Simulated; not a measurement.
# Bi2Au2Sr2, HSE06: a self-consistent calculation at fixed positions

Program: an electronic-structure code (development build), plane waves with its own PAW datasets. The cell is a known structure type with other elements put in, at an estimated volume. It was generated, and needn't be a real material.

## Input

Lengths are in Å, energies in eV and positions fractional. Keys for the starting density, mixing and convergence are left out.

```yaml
crystal:
  lattice:
    - [2.394663, 4.147677, 0.0]
    - [-2.394663, 4.147677, 0.0]
    - [0.0, 0.0, 9.058157]
  atoms:
    - { symbol: Bi, position: [0.3333, 0.3334, 0.75] }
    - { symbol: Bi, position: [0.6666, 0.6667, 0.25] }
    - { symbol: Au, position: [0.0, 0.0, 0.0] }
    - { symbol: Au, position: [0.0, 0.0, 0.5] }
    - { symbol: Sr, position: [0.3333, 0.3334, 0.25] }
    - { symbol: Sr, position: [0.6666, 0.6667, 0.75] }
kpoints:
  mp_grid: { grid: [3, 3, 1], shift: [0, 0, 0] }
magnetization:
  spin_polarized: false
scf:
  occupations: { method: fermi_dirac }
hamiltonian:
  pseudopotentials: { kind: paw }
  xc: hse06
basis:
  ecutwfc: 420
```

## Result

The hybrid ran on the mesh above. Its free energy and density were then corrected to a 4×4×2 mesh, by adding the change that a PBE run showed between the two meshes.

- Free energy: -58196.3580 eV per cell, -9699.3930 eV per atom (its zero depends on the PAW datasets)
- Valence electrons: 88
- k-points at the start of the run: 4
- Spin: not polarised

Electrons near each atom are the smooth valence density's integral over a sphere (radii in Å: Bi 1.40, Au 1.40, Sr 1.40). The spheres may overlap, only waves up to 11 Å⁻¹ are summed, and the values aren't ionic charges.

| Atom | Electrons |
|---|---|
| Bi 1 | 13.04 |
| Bi 2 | 13.04 |
| Au 3 | 17.67 |
| Au 4 | 17.67 |
| Sr 5 | 8.28 |
| Sr 6 | 8.28 |

Long-wave Fourier components of the smooth valence density, as its integral over the cell times exp(-iG·r), in electrons:

| h k l | d, Å | Re | Im |
|---|---|---|---|
| 0 0 2 | 4.529 | -5.18 | 0.00 |
| 0 1 0 | 4.148 | 12.6 | 0.01 |
| 1 0 0 | 4.148 | 12.6 | -0.01 |
| 1 1 0 | 4.148 | 12.6 | 0.00 |
| 0 1 1 | 3.771 | 6.90 | 0.00 |
| 0 1 -1 | 3.771 | -6.90 | 0.00 |
| 1 0 1 | 3.771 | 6.90 | 0.00 |
| 1 0 -1 | 3.771 | -6.90 | 0.00 |
| 1 1 1 | 3.771 | -6.91 | 0.00 |
| 1 1 -1 | 3.771 | 6.91 | 0.00 |
| 0 1 2 | 3.059 | 36.7 | 0.00 |
| 0 1 -2 | 3.059 | 36.7 | 0.00 |
| 1 0 2 | 3.059 | 36.7 | 0.00 |
| 1 0 -2 | 3.059 | 36.7 | 0.00 |

This state isn't known to be the ground state.
